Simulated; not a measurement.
# K2F8Br2, r2SCAN: a self-consistent calculation at fixed positions

Program: an electronic-structure code (development build), plane waves with its own PAW datasets. The cell is strained, with displaced atoms. It was generated, and needn't be a real material.

## Input

Lengths are in Å, energies in eV and positions fractional. Keys for the starting density, mixing and convergence are left out.

```yaml
crystal:
  lattice:
    - [0.044536, 6.255551, -0.013779]
    - [6.240737, 0.044536, 0.037383]
    - [3.109011, 3.162438, -5.564971]
  atoms:
    - { symbol: K, position: [0.282133, 0.246158, 0.504286] }
    - { symbol: K, position: [0.709505, 0.746834, 0.50799] }
    - { symbol: F, position: [0.785715, 0.256862, 0.740134] }
    - { symbol: F, position: [0.307103, 0.496145, 0.74111] }
    - { symbol: F, position: [0.464115, 0.934536, 0.768084] }
    - { symbol: F, position: [0.987537, 0.75306, 0.765932] }
    - { symbol: F, position: [0.717557, 0.532876, 0.215737] }
    - { symbol: F, position: [0.237347, 0.705467, 0.263983] }
    - { symbol: F, position: [0.999481, 0.211725, 0.252089] }
    - { symbol: F, position: [0.566088, 0.027978, 0.232662] }
    - { symbol: Br, position: [0.530838, 0.040559, 0.975702] }
    - { symbol: Br, position: [0.035502, 0.509013, 0.999129] }
kpoints:
  mp_grid: { grid: [4, 4, 3], shift: [0.0, 0.5, 0.0] }
magnetization:
  spin_polarized: false
scf:
  occupations: { method: fermi_dirac }
  lower_state_search: "off"
hamiltonian:
  pseudopotentials: { kind: paw }
  xc: r2scan
basis:
  ecutwfc: 500
```

## Result

- Free energy: -15144.5797 eV per cell, -1262.0483 eV per atom (its zero depends on the PAW datasets)
- Energy extrapolated to zero smearing: -15144.5797 eV per cell
- Valence electrons: 88
- k-points at the start of the run: 24
- Spin: not polarised

Electrons near each atom are the smooth valence density's integral over a sphere (radii in Å: K 1.40, F 0.96, Br 1.40). The spheres may overlap, only waves up to 11 Å⁻¹ are summed, and the values aren't ionic charges.

| Atom | Electrons |
|---|---|
| K 1 | 7.82 |
| K 2 | 7.87 |
| F 3 | 6.79 |
| F 4 | 6.73 |
| F 5 | 6.66 |
| F 6 | 6.72 |
| F 7 | 6.69 |
| F 8 | 6.64 |
| F 9 | 6.72 |
| F 10 | 6.68 |
| Br 11 | 6.71 |
| Br 12 | 6.75 |

Long-wave Fourier components of the smooth valence density, as its integral over the cell times exp(-iG·r), in electrons:

| h k l | d, Å | Re | Im |
|---|---|---|---|
| 0 0 1 | 5.576 | -2.42 | 1.25 |
| 0 1 0 | 5.474 | -1.09 | 1.93 |
| 1 0 1 | 5.466 | 5.01 | 0.64 |
| 1 0 0 | 5.445 | -4.22 | 1.45 |
| 0 1 1 | 5.418 | -2.05 | 0.26 |
| 1 1 1 | 4.449 | -10.9 | 1.58 |
| 1 -1 0 | 4.386 | -13.3 | 5.51 |
| 1 1 0 | 3.487 | -12.6 | 1.83 |
| 1 1 2 | 3.469 | -23.9 | 1.04 |
| 1 -1 1 | 3.467 | -16.1 | -2.57 |
| 1 -1 -1 | 3.428 | -18.4 | -0.69 |
| 0 1 -1 | 3.211 | 2.35 | 0.44 |
| 1 0 2 | 3.202 | 2.43 | -0.04 |
| 1 0 -1 | 3.189 | -1.02 | 2.79 |

This state isn't known to be the ground state.
